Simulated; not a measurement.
# Si2NdPdRu, PBE +U: a self-consistent calculation at fixed positions

Program: an electronic-structure code (development build), plane waves with its own PAW datasets. The cell is a crystal's, with a point defect. It was generated, and needn't be a real material.

## Input

Lengths are in Å, energies in eV and positions fractional. Keys for the starting density, mixing and convergence are left out.

```yaml
crystal:
  lattice:
    - [-0.110742, 4.161011, 0.006674]
    - [4.123519, -0.110742, 0.135428]
    - [1.848718, 2.017364, -4.770584]
  atoms:
    - { symbol: Si, position: [0.376333, 0.353509, 0.255788], spin: 0.0 }
    - { symbol: Si, position: [0.634891, 0.625872, 0.724778], spin: 0.0 }
    - { symbol: Nd, position: [0.004367, 0.99519, 0.007723], spin: 3.0 }
    - { symbol: Pd, position: [0.752794, 0.254561, 0.505548], spin: 1.0 }
    - { symbol: Ru, position: [0.229194, 0.765557, 0.505805], spin: 2.0 }
kpoints:
  mp_grid: { grid: [5, 5, 4], shift: [0.5, 0.5, 0.0] }
magnetization:
  spin_polarized: true
scf:
  occupations: { method: fermi_dirac }
hamiltonian:
  pseudopotentials: { kind: paw }
  xc: pbe
  hubbard:
    projectors: all-electron-ortho-atomic
    sites:
      - { species: Nd, l: f, u_eff: 4.13 }
      - { species: Ru, l: d, u_eff: 0.94 }
basis:
  ecutwfc: 420
```

## Result

- Free energy: -21456.2871 eV per cell, -4291.2574 eV per atom (its zero depends on the PAW datasets)
- Energy extrapolated to zero smearing: -21456.2337 eV per cell
- Valence electrons: 56
- k-points at the start of the run: 51
- Spin: collinear
- Total spin moment of the cell: about 3.2 μB

Electrons near each atom are the smooth valence density's integral over a sphere (radii in Å: Si 1.40, Nd 1.40, Pd 1.40, Ru 1.40). The spheres may overlap, only waves up to 11 Å⁻¹ are summed, and the values aren't ionic charges. The spin moments are the program's own, from other spheres that don't overlap.

| Atom | Electrons | Spin moment, μB |
|---|---|---|
| Si 1 | 3.87 | 0.00 |
| Si 2 | 4.11 | 0.00 |
| Nd 3 | 11.53 | 3.02 |
| Pd 4 | 17.79 | 0.01 |
| Ru 5 | 15.57 | 0.02 |

Long-wave Fourier components of the smooth valence density, as its integral over the cell times exp(-iG·r), in electrons:

| h k l | d, Å | Re | Im |
|---|---|---|---|
| 0 0 1 | 4.834 | -18.5 | 0.49 |
| 0 1 0 | 3.877 | 6.82 | -1.89 |
| 1 0 0 | 3.827 | 7.68 | 1.89 |
| 1 0 1 | 3.811 | 4.15 | -2.68 |
| 0 1 1 | 3.698 | 5.11 | 1.54 |
| 1 -1 0 | 3.005 | -12.5 | -2.98 |
| 1 1 1 | 2.848 | -12.5 | 0.85 |
| 0 1 -1 | 2.621 | 5.90 | 2.35 |
| 1 -1 1 | 2.603 | 23.5 | 0.84 |
| 1 0 -1 | 2.554 | 4.93 | -1.99 |
| 1 0 2 | 2.540 | 7.36 | 1.30 |
| 1 1 0 | 2.509 | 22.7 | -0.19 |
| 1 -1 -1 | 2.504 | 22.4 | 2.55 |
| 0 1 2 | 2.459 | 5.93 | -2.07 |

This state isn't known to be the ground state. An open f shell has many self-consistent states, and a run often ends in a higher one.
